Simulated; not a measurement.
# Fe3Si, PBE with spin-orbit coupling: a self-consistent calculation at fixed positions

Program: an electronic-structure code (development build), plane waves with its own PAW datasets. The cell is a known structure type with other elements put in, at an estimated volume, with no exact symmetry. It was generated, and needn't be a real material.

## Input

Lengths are in Å, energies in eV and positions fractional. Keys for the starting density, mixing and convergence are left out.

```yaml
crystal:
  lattice:
    - [3.70089, -0.01443, 0.04849]
    - [-0.01443, 3.738684, -0.015405]
    - [0.04849, -0.015405, 3.753723]
  atoms:
    - { symbol: Fe, position: [0.950716, 0.492534, 0.444834], spin: 2.47, spin_axis: [0.0, 0.0, 1.0] }
    - { symbol: Fe, position: [0.510999, 0.028952, 0.528163], spin: 2.47, spin_axis: [0.86603, 0.0, -0.5] }
    - { symbol: Fe, position: [0.493953, 0.479616, 0.025983], spin: 2.47, spin_axis: [-0.86603, 0.0, -0.5] }
    - { symbol: Si, position: [0.994085, 0.966875, 0.012072] }
kpoints:
  mp_grid: { grid: [5, 5, 5], shift: [0.0, 0.0, 0.0] }
magnetization:
  noncollinear: true
  spin_orbit: true
scf:
  occupations: { method: gaussian, width: 0.1027 }
hamiltonian:
  pseudopotentials: { kind: paw_fr }
  xc: pbe
basis:
  ecutwfc: 420
```

## Result

The moments were held by a constraint that the input above leaves out: spin_locking {"lock_directions": true}.

- Free energy: -14077.4553 eV per cell, -3519.3638 eV per atom (its zero depends on the PAW datasets)
- Energy extrapolated to zero smearing: -14077.4376 eV per cell
- Valence electrons: 52
- k-points at the start of the run: 125
- Spin: spinor wavefunctions
- Total spin moment of the cell: about (0.1, 0.0, -0.2) μB

Electrons near each atom are the smooth valence density's integral over a sphere (radii in Å: Fe 1.40, Si 1.40). The spheres may overlap, only waves up to 11 Å⁻¹ are summed, and the values aren't ionic charges. The spin moments are the program's own, under a smooth weight round each atom that overlaps its neighbours', so an atom can show some of a neighbour's spin and they needn't add up to the total.

| Atom | Electrons | Spin moment (x, y, z), μB |
|---|---|---|
| Fe 1 | 15.86 | 0.00, 0.00, 1.74 |
| Fe 2 | 15.75 | 1.72, 0.00, -0.99 |
| Fe 3 | 15.80 | -1.61, 0.00, -0.92 |
| Si 4 | 3.52 | 0.00, 0.00, 0.00 |

Long-wave Fourier components of the smooth valence density, as its integral over the cell times exp(-iG·r), in electrons:

| h k l | d, Å | Re | Im |
|---|---|---|---|
| 0 0 1 | 3.753 | -10.2 | -4.33 |
| 0 1 0 | 3.739 | -11.1 | -4.17 |
| 1 0 0 | 3.700 | -11.5 | 4.35 |
| 1 0 1 | 2.670 | -7.91 | -7.83 |
| 0 1 -1 | 2.659 | -9.95 | -5.95 |
| 1 -1 0 | 2.640 | -9.48 | -5.02 |
| 0 1 1 | 2.638 | -9.97 | 8.26 |
| 1 1 0 | 2.620 | -8.98 | 0.86 |
| 1 0 -1 | 2.601 | -9.64 | -0.48 |
| 1 -1 1 | 2.184 | 25.4 | 2.28 |
| 1 1 1 | 2.161 | 24.1 | 2.13 |
| 1 1 -1 | 2.135 | 26.2 | 2.33 |
| 1 -1 -1 | 2.135 | 26.3 | 2.41 |
| 0 0 2 | 1.876 | 20.6 | -0.23 |
